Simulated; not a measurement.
# Ga4P4, PBE: a self-consistent calculation at fixed positions

Program: an electronic-structure code (development build), plane waves with its own PAW datasets. The cell is strained, with displaced atoms. It was generated, and needn't be a real material.

## Input

Lengths are in Å, energies in eV and positions fractional. Keys for the starting density, mixing and convergence are left out.

```yaml
crystal:
  lattice:
    - [-2.780524, -0.001163, 2.766207]
    - [2.786203, -5.509411, 2.774211]
    - [2.785755, 5.506638, 2.769113]
  atoms:
    - { symbol: Ga, position: [0.005518, 0.975057, 0.051624] }
    - { symbol: Ga, position: [0.965923, 0.488286, 0.528315] }
    - { symbol: Ga, position: [0.49186, 0.020438, 0.498015] }
    - { symbol: Ga, position: [0.56719, 0.555534, 0.006909] }
    - { symbol: P, position: [0.972247, 0.124668, 0.335439] }
    - { symbol: P, position: [0.00348, 0.649329, 0.897502] }
    - { symbol: P, position: [0.506976, 0.114364, 0.871015] }
    - { symbol: P, position: [0.452077, 0.627762, 0.367361] }
kpoints:
  mp_grid: { grid: [5, 3, 3], shift: [0.5, 0.5, 0.5] }
magnetization:
  spin_polarized: false
scf:
  occupations: { method: fermi_dirac }
  lower_state_search: "off"
hamiltonian:
  pseudopotentials: { kind: paw }
  xc: pbe
basis:
  ecutwfc: 420
```

## Result

- Free energy: -18153.4143 eV per cell, -2269.1768 eV per atom (its zero depends on the PAW datasets)
- Energy extrapolated to zero smearing: -18153.4027 eV per cell
- Valence electrons: 72
- k-points at the start of the run: 23
- Spin: not polarised

Electrons near each atom are the smooth valence density's integral over a sphere (radii in Å: Ga 1.40, P 1.39). The spheres may overlap, only waves up to 11 Å⁻¹ are summed, and the values aren't ionic charges.

| Atom | Electrons |
|---|---|
| Ga 1 | 12.85 |
| Ga 2 | 12.03 |
| Ga 3 | 12.10 |
| Ga 4 | 12.35 |
| P 5 | 5.17 |
| P 6 | 5.06 |
| P 7 | 4.31 |
| P 8 | 4.48 |

Long-wave Fourier components of the smooth valence density, as its integral over the cell times exp(-iG·r), in electrons:

| h k l | d, Å | Re | Im |
|---|---|---|---|
| 0 1 0 | 6.400 | 1.28 | 4.09 |
| 0 0 1 | 6.396 | 0.81 | -3.44 |
| 0 1 -1 | 5.508 | -0.17 | 12.7 |
| 0 1 1 | 3.930 | 0.79 | 2.74 |
| 1 0 0 | 3.922 | 0.79 | 5.23 |
| 1 0 -1 | 3.350 | 1.82 | 3.85 |
| 1 -1 0 | 3.350 | -0.66 | -4.92 |
| 1 1 0 | 3.338 | -1.45 | -6.45 |
| 1 0 1 | 3.337 | 0.80 | 0.86 |
| 0 2 -1 | 3.328 | -2.59 | -0.99 |
| 0 1 -2 | 3.326 | -2.48 | 4.86 |
| 0 2 0 | 3.200 | 34.0 | -12.3 |
| 0 0 2 | 3.198 | 34.2 | -1.47 |
| 1 1 -1 | 3.196 | 32.8 | 9.40 |

This state isn't known to be the ground state.
